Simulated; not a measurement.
# YP6, a composed functional: a self-consistent calculation at fixed positions

Program: an electronic-structure code (development build), plane waves with its own PAW datasets. The cell is a known structure type with other elements put in, then strained and with its atoms displaced. It was generated, and needn't be a real material.

## Input

Lengths are in Å, energies in eV and positions fractional. Keys for the starting density, mixing and convergence are left out.

```yaml
crystal:
  lattice:
    - [4.90633, -0.029047, 0.160311]
    - [-0.029047, 5.275844, 0.085443]
    - [0.160311, 0.085443, 5.13556]
  atoms:
    - { symbol: "Y", position: [0.996553, 0.981833, 0.977432] }
    - { symbol: P, position: [0.466043, 0.518128, 0.207549] }
    - { symbol: P, position: [0.470223, 0.496335, 0.788955] }
    - { symbol: P, position: [0.223905, 0.4801, 0.486701] }
    - { symbol: P, position: [0.802871, 0.487216, 0.482881] }
    - { symbol: P, position: [0.485349, 0.225256, 0.486099] }
    - { symbol: P, position: [0.516686, 0.785804, 0.473476] }
kpoints:
  mp_grid: { grid: [3, 2, 3], shift: [0, 0, 0] }
magnetization:
  spin_polarized: false
scf:
  occupations: { method: fermi_dirac }
hamiltonian:
  pseudopotentials: { kind: paw }
  xc:
    exchange: hjs_pbesol
    correlation: pbesol
    exx: { coeff: 0.337, omega: 0.273 }
basis:
  ecutwfc: 420
```

## Result

The hybrid ran on the mesh above. Its free energy and density were then corrected to a 4×4×4 mesh, by adding the change that a PBEsol run showed between the two meshes.

- Free energy: -8286.1751 eV per cell, -1183.7393 eV per atom (its zero depends on the PAW datasets)
- Valence electrons: 41
- k-points at the start of the run: 10
- Spin: not polarised

Electrons near each atom are the smooth valence density's integral over a sphere (radii in Å: Y 1.40, P 1.39). The spheres may overlap, only waves up to 11 Å⁻¹ are summed, and the values aren't ionic charges.

| Atom | Electrons |
|---|---|
| Y 1 | 8.48 |
| P 2 | 6.25 |
| P 3 | 5.68 |
| P 4 | 6.73 |
| P 5 | 5.69 |
| P 6 | 6.02 |
| P 7 | 5.62 |

Long-wave Fourier components of the smooth valence density, as its integral over the cell times exp(-iG·r), in electrons:

| h k l | d, Å | Re | Im |
|---|---|---|---|
| 0 1 0 | 5.273 | -5.00 | 0.44 |
| 0 0 1 | 5.125 | -4.34 | -0.45 |
| 1 0 0 | 4.899 | -4.13 | -1.34 |
| 0 1 1 | 3.738 | 9.40 | 2.62 |
| 1 0 1 | 3.660 | 8.55 | 1.34 |
| 0 1 -1 | 3.616 | 8.27 | 0.14 |
| 1 -1 0 | 3.612 | 9.31 | 0.85 |
| 1 1 0 | 3.566 | 8.01 | 1.64 |
| 1 0 -1 | 3.433 | 8.02 | -1.28 |
| 1 1 1 | 3.027 | 7.29 | 1.60 |
| 1 -1 1 | 2.987 | 7.15 | 0.46 |
| 1 -1 -1 | 2.919 | 5.97 | -1.24 |
| 1 1 -1 | 2.837 | 7.28 | -0.18 |
| 0 2 0 | 2.637 | 7.00 | 1.51 |

This state isn't known to be the ground state.
